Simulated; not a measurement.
# Fe4Pb2, r2SCAN: a self-consistent calculation at fixed positions

Program: an electronic-structure code (development build), plane waves with its own PAW datasets. The cell is a known structure type with other elements put in, then strained and with its atoms displaced. It was generated, and needn't be a real material.

## Input

Lengths are in Å, energies in eV and positions fractional. Keys for the starting density, mixing and convergence are left out.

```yaml
crystal:
  lattice:
    - [3.947717, 0.057436, 0.020743]
    - [0.057436, 3.789505, -0.038431]
    - [0.03416, -0.063289, 5.926916]
  atoms:
    - { symbol: Fe, position: [0.998405, 0.996248, 0.979609] }
    - { symbol: Fe, position: [0.488125, 0.463955, 0.954786] }
    - { symbol: Fe, position: [0.983883, 0.531025, 0.339313] }
    - { symbol: Fe, position: [0.527306, 0.026122, 0.677529] }
    - { symbol: Pb, position: [0.954587, 0.504065, 0.709729] }
    - { symbol: Pb, position: [0.500904, 0.995881, 0.232427] }
kpoints:
  mp_grid: { grid: [5, 5, 3], shift: [0.5, 0.5, 0.5] }
magnetization:
  spin_polarized: false
scf:
  occupations: { method: fermi_dirac }
  lower_state_search: "off"
hamiltonian:
  pseudopotentials: { kind: paw }
  xc: r2scan
basis:
  ecutwfc: 500
```

## Result

- Free energy: -41775.3377 eV per cell, -6962.5563 eV per atom (its zero depends on the PAW datasets)
- Energy extrapolated to zero smearing: -41775.1272 eV per cell
- Valence electrons: 92
- k-points at the start of the run: 38
- Spin: not polarised

Electrons near each atom are the smooth valence density's integral over a sphere (radii in Å: Fe 1.40, Pb 1.40). The spheres may overlap, only waves up to 11 Å⁻¹ are summed, and the values aren't ionic charges.

| Atom | Electrons |
|---|---|
| Fe 1 | 16.15 |
| Fe 2 | 16.26 |
| Fe 3 | 15.82 |
| Fe 4 | 15.85 |
| Pb 5 | 12.83 |
| Pb 6 | 12.51 |

Long-wave Fourier components of the smooth valence density, as its integral over the cell times exp(-iG·r), in electrons:

| h k l | d, Å | Re | Im |
|---|---|---|---|
| 0 0 1 | 5.926 | 12.7 | 6.39 |
| 1 0 0 | 3.946 | -0.18 | 5.47 |
| 0 1 0 | 3.788 | 0.37 | -1.73 |
| 1 0 1 | 3.302 | -6.46 | -9.77 |
| 1 0 -1 | 3.267 | -0.86 | 4.04 |
| 0 1 -1 | 3.222 | 0.21 | -5.67 |
| 0 1 1 | 3.161 | 9.02 | 0.34 |
| 0 0 2 | 2.963 | -4.94 | 5.18 |
| 1 1 0 | 2.774 | -13.4 | 6.41 |
| 1 -1 0 | 2.693 | -12.6 | -6.69 |
| 1 1 -1 | 2.520 | 31.8 | -2.73 |
| 1 1 1 | 2.506 | 28.1 | 6.00 |
| 1 -1 1 | 2.473 | 29.7 | 4.00 |
| 1 -1 -1 | 2.431 | 29.7 | -3.19 |

This state isn't known to be the ground state.
